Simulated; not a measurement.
# C15AlZr16, r2SCAN: a self-consistent calculation at fixed positions

Program: an electronic-structure code (development build), plane waves with its own PAW datasets. The cell is a crystal's, with a point defect. It was generated, and needn't be a real material.

## Input

Lengths are in Å, energies in eV and positions fractional. Keys for the starting density, mixing and convergence are left out.

```yaml
crystal:
  lattice:
    - [-4.243394, 9.187904, 4.643549]
    - [4.725223, 4.83845, -0.007167]
    - [0.095541, 4.750076, -4.860257]
  atoms:
    - { symbol: C, position: [0.001762, 0.999877, 0.000678] }
    - { symbol: C, position: [0.000313, 0.504947, 0.495522] }
    - { symbol: C, position: [0.249963, 0.248717, 0.750725] }
    - { symbol: C, position: [0.247472, 0.750422, 0.251732] }
    - { symbol: C, position: [0.498217, 0.498048, 0.499237] }
    - { symbol: C, position: [0.50274, 0.000162, 0.49359] }
    - { symbol: C, position: [0.501283, 0.997911, 0.996599] }
    - { symbol: C, position: [0.503324, 0.503282, 0.993258] }
    - { symbol: C, position: [0.750167, 0.752109, 0.24611] }
    - { symbol: C, position: [0.751647, 0.248337, 0.246975] }
    - { symbol: Al, position: [0.74807, 0.253447, 0.752435] }
    - { symbol: C, position: [0.752388, 0.744546, 0.758833] }
    - { symbol: C, position: [0.998319, 0.500873, 0.000297] }
    - { symbol: C, position: [0.001257, 0.99618, 0.502107] }
    - { symbol: C, position: [0.248755, 0.749106, 0.751781] }
    - { symbol: C, position: [0.252684, 0.259405, 0.239782] }
    - { symbol: Zr, position: [0.37478, 0.87201, 0.372064] }
    - { symbol: Zr, position: [0.374194, 0.368827, 0.87963] }
    - { symbol: Zr, position: [0.624715, 0.125956, 0.121986] }
    - { symbol: Zr, position: [0.62495, 0.630043, 0.624225] }
    - { symbol: Zr, position: [0.874781, 0.368739, 0.878979] }
    - { symbol: Zr, position: [0.872247, 0.872533, 0.876568] }
    - { symbol: Zr, position: [0.876009, 0.87291, 0.374785] }
    - { symbol: Zr, position: [0.877381, 0.36593, 0.378632] }
    - { symbol: Zr, position: [0.127383, 0.623853, 0.622633] }
    - { symbol: Zr, position: [0.124545, 0.129314, 0.619515] }
    - { symbol: Zr, position: [0.125669, 0.121638, 0.127211] }
    - { symbol: Zr, position: [0.126453, 0.625116, 0.122519] }
    - { symbol: Zr, position: [0.375295, 0.385825, 0.37641] }
    - { symbol: Zr, position: [0.372515, 0.881925, 0.875359] }
    - { symbol: Zr, position: [0.627823, 0.626438, 0.115512] }
    - { symbol: Zr, position: [0.623737, 0.129929, 0.627209] }
kpoints:
  mp_grid: { grid: [2, 3, 3], shift: [0.5, 0.5, 0.5] }
magnetization:
  spin_polarized: false
scf:
  occupations: { method: gaussian, width: 0.1002 }
  lower_state_search: "off"
hamiltonian:
  pseudopotentials: { kind: paw }
  xc: r2scan
basis:
  ecutwfc: 500
```

## Result

- Free energy: -71458.3812 eV per cell, -2233.0744 eV per atom (its zero depends on the PAW datasets)
- Energy extrapolated to zero smearing: -71458.3652 eV per cell
- Valence electrons: 255
- k-points at the start of the run: 9
- Spin: not polarised

Electrons near each atom are the smooth valence density's integral over a sphere (radii in Å: C 1.06, Al 1.40, Zr 1.40). The spheres may overlap, only waves up to 11 Å⁻¹ are summed, and the values aren't ionic charges.

| Atom | Electrons |
|---|---|
| C 1 | 3.85 |
| C 2 | 3.87 |
| C 3 | 3.90 |
| C 4 | 3.92 |
| C 5 | 3.87 |
| C 6 | 3.80 |
| C 7 | 3.89 |
| C 8 | 3.84 |
| C 9 | 3.84 |
| C 10 | 3.85 |
| Al 11 | 3.70 |
| C 12 | 3.87 |
| C 13 | 3.82 |
| C 14 | 3.88 |
| C 15 | 3.85 |
| C 16 | 3.87 |
| Zr 17 | 10.24 |
| Zr 18 | 10.27 |
| Zr 19 | 10.44 |
| Zr 20 | 10.43 |
| Zr 21 | 10.45 |
| Zr 22 | 10.44 |
| Zr 23 | 10.25 |
| Zr 24 | 10.39 |
| Zr 25 | 10.28 |
| Zr 26 | 10.23 |
| Zr 27 | 10.27 |
| Zr 28 | 10.29 |
| Zr 29 | 10.27 |
| Zr 30 | 10.26 |
| Zr 31 | 10.27 |
| Zr 32 | 10.42 |

Long-wave Fourier components of the smooth valence density, as its integral over the cell times exp(-iG·r), in electrons:

| h k l | d, Å | Re | Im |
|---|---|---|---|
| 1 0 0 | 10.443 | 0.14 | -1.33 |
| 0 0 1 | 5.792 | 1.28 | -1.49 |
| 1 1 1 | 5.780 | -1.23 | -2.85 |
| 0 1 0 | 5.669 | 0.12 | 1.26 |
| 0 1 1 | 5.533 | -0.08 | -0.21 |
| 1 1 0 | 5.525 | -1.06 | 0.40 |
| 1 0 1 | 5.377 | 0.00 | 0.12 |
| 2 0 0 | 5.221 | 0.54 | -0.23 |
| 1 0 -1 | 4.802 | -1.51 | 1.68 |
| 2 1 1 | 4.686 | 1.55 | 1.08 |
| 1 -1 0 | 4.574 | 1.53 | 0.59 |
| 2 1 0 | 4.354 | 0.88 | -2.33 |
| 1 -1 -1 | 4.313 | -0.79 | -3.29 |
| 2 0 1 | 4.162 | -0.95 | 1.31 |

This state isn't known to be the ground state.
